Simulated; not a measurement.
# Cr2O2Br2, PBE0: a self-consistent calculation at fixed positions

Program: an electronic-structure code (development build), plane waves with its own PAW datasets. The cell is strained, with displaced atoms. It was generated, and needn't be a real material.

## Input

Lengths are in Å, energies in eV and positions fractional. Keys for the starting density, mixing and convergence are left out.

```yaml
crystal:
  lattice:
    - [3.68189, -0.084086, -0.073624]
    - [-0.070351, 3.124516, -0.118184]
    - [-0.159332, -0.3057, 8.566679]
  atoms:
    - { symbol: Cr, position: [0.258354, 0.253364, 0.099557], spin: 3.0 }
    - { symbol: Cr, position: [0.775383, 0.754391, 0.891033], spin: 3.0 }
    - { symbol: O, position: [0.251122, 0.753319, 0.961815] }
    - { symbol: O, position: [0.755999, 0.25356, 0.032464] }
    - { symbol: Br, position: [0.264512, 0.782533, 0.326644] }
    - { symbol: Br, position: [0.750402, 0.231084, 0.682921] }
kpoints:
  mp_grid: { grid: [5, 6, 2], shift: [0, 0, 0] }
magnetization:
  spin_polarized: true
scf:
  occupations: { method: fermi_dirac, width: 0.0654 }
hamiltonian:
  pseudopotentials: { kind: paw }
  xc: pbe0
basis:
  ecutwfc: 420
```

## Result

- Free energy: -13462.6553 eV per cell, -2243.7759 eV per atom (its zero depends on the PAW datasets)
- Energy extrapolated to zero smearing: -13462.6553 eV per cell
- Valence electrons: 54
- k-points at the start of the run: 32
- Spin: collinear
- Total spin moment of the cell: about 6.0 μB

Electrons near each atom are the smooth valence density's integral over a sphere (radii in Å: Cr 1.40, O 0.95, Br 1.40). The spheres may overlap, only waves up to 11 Å⁻¹ are summed, and the values aren't ionic charges. The spin moments are the program's own, from other spheres that don't overlap.

| Atom | Electrons | Spin moment, μB |
|---|---|---|
| Cr 1 | 14.07 | 2.38 |
| Cr 2 | 14.23 | 2.31 |
| O 3 | 5.89 | 0.02 |
| O 4 | 5.88 | 0.02 |
| Br 5 | 6.19 | -0.01 |
| Br 6 | 6.28 | 0.00 |

Long-wave Fourier components of the smooth valence density, as its integral over the cell times exp(-iG·r), in electrons:

| h k l | d, Å | Re | Im |
|---|---|---|---|
| 0 0 1 | 8.543 | 26.6 | 0.96 |
| 0 0 2 | 4.272 | 9.43 | 1.07 |
| 1 0 0 | 3.677 | 0.95 | -0.08 |
| 1 0 -1 | 3.429 | 17.4 | -1.78 |
| 1 0 1 | 3.328 | -14.8 | 1.32 |
| 0 1 0 | 3.116 | 1.04 | -0.05 |
| 0 1 -1 | 3.000 | 7.75 | -0.61 |
| 0 1 1 | 2.859 | -8.50 | -0.36 |
| 0 0 3 | 2.848 | 5.05 | -0.70 |
| 1 0 -2 | 2.845 | 9.92 | -2.73 |
| 1 0 2 | 2.732 | -9.12 | 0.41 |
| 0 1 -2 | 2.612 | 22.6 | -1.51 |
| 1 -1 0 | 2.435 | 4.75 | -1.29 |
| 0 1 2 | 2.432 | -21.7 | -0.27 |

This state isn't known to be the ground state. A hybrid can settle in a wrong state on a partly filled d or f shell, so these values are doubtful.
